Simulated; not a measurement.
# Ba2Ti2O6, LDA +U: a self-consistent calculation at fixed positions

Program: an electronic-structure code (development build), plane waves with its own PAW datasets. The cell matches entry 5910149 of the Crystallography Open Database, at 1.004 times its volume per atom.

## Input

Lengths are in Å, energies in eV and positions fractional. Keys for the starting density, mixing and convergence are left out.

```yaml
crystal:
  lattice:
    - [3.97555909, 3.97555909, 0.0]
    - [3.97555909, -3.97555909, 0.0]
    - [0.0, 0.0, 3.97555909]
  atoms:
    - { symbol: Ba, position: [0.0, 0.0, 0.0] }
    - { symbol: Ba, position: [0.5, 0.5, 0.0] }
    - { symbol: Ti, position: [0.0, 0.5, 0.5] }
    - { symbol: Ti, position: [0.5, 0.0, 0.5] }
    - { symbol: O, position: [0.0, 0.5, 0.0] }
    - { symbol: O, position: [0.5, 0.0, 0.0] }
    - { symbol: O, position: [0.25, 0.75, 0.5] }
    - { symbol: O, position: [0.75, 0.25, 0.5] }
    - { symbol: O, position: [0.25, 0.25, 0.5] }
    - { symbol: O, position: [0.75, 0.75, 0.5] }
kpoints:
  mp_grid: { grid: [3, 3, 5], shift: [0.5, 0.5, 0.0] }
magnetization:
  spin_polarized: true
scf:
  occupations: { method: fermi_dirac }
hamiltonian:
  pseudopotentials: { kind: paw }
  xc: lda
  hubbard:
    projectors: all-electron-ortho-atomic
    sites: [{ species: Ti, l: d, u_eff: 6.78 }]
basis:
  ecutwfc: 420
```

## Result

- Free energy: -19797.2596 eV per cell, -1979.7260 eV per atom (its zero depends on the PAW datasets)
- Energy extrapolated to zero smearing: -19797.2596 eV per cell
- Valence electrons: 80
- k-points at the start of the run: 9
- Spin: collinear, with every site's spin moment under 0.01 μB

Electrons near each atom are the smooth valence density's integral over a sphere (radii in Å: Ba 1.40, Ti 1.40, O 0.95). The spheres may overlap, only waves up to 11 Å⁻¹ are summed, and the values aren't ionic charges.

| Atom | Electrons |
|---|---|
| Ba 1 | 7.46 |
| Ba 2 | 7.46 |
| Ti 3 | 11.66 |
| Ti 4 | 11.66 |
| O 5 | 5.72 |
| O 6 | 5.72 |
| O 7 | 5.72 |
| O 8 | 5.72 |
| O 9 | 5.72 |
| O 10 | 5.72 |

Long-wave Fourier components of the smooth valence density, as its integral over the cell times exp(-iG·r), in electrons:

| h k l | d, Å | Re | Im |
|---|---|---|---|
| 0 0 1 | 3.976 | -16.8 | 0.00 |
| 1 1 0 | 3.976 | -16.8 | 0.00 |
| 1 -1 0 | 3.976 | -16.8 | 0.00 |
| 0 2 0 | 2.811 | 10.7 | 0.00 |
| 1 1 1 | 2.811 | 10.7 | 0.00 |
| 1 1 -1 | 2.811 | 10.7 | 0.00 |
| 1 -1 1 | 2.811 | 10.7 | 0.00 |
| 1 -1 -1 | 2.811 | 10.7 | 0.00 |
| 2 0 0 | 2.811 | 10.7 | 0.00 |
| 0 2 1 | 2.295 | 14.1 | 0.00 |
| 0 2 -1 | 2.295 | 14.1 | 0.00 |
| 2 0 1 | 2.295 | 14.1 | 0.00 |
| 2 0 -1 | 2.295 | 14.1 | 0.00 |
| 0 0 2 | 1.988 | 29.2 | 0.00 |

This state isn't known to be the ground state.
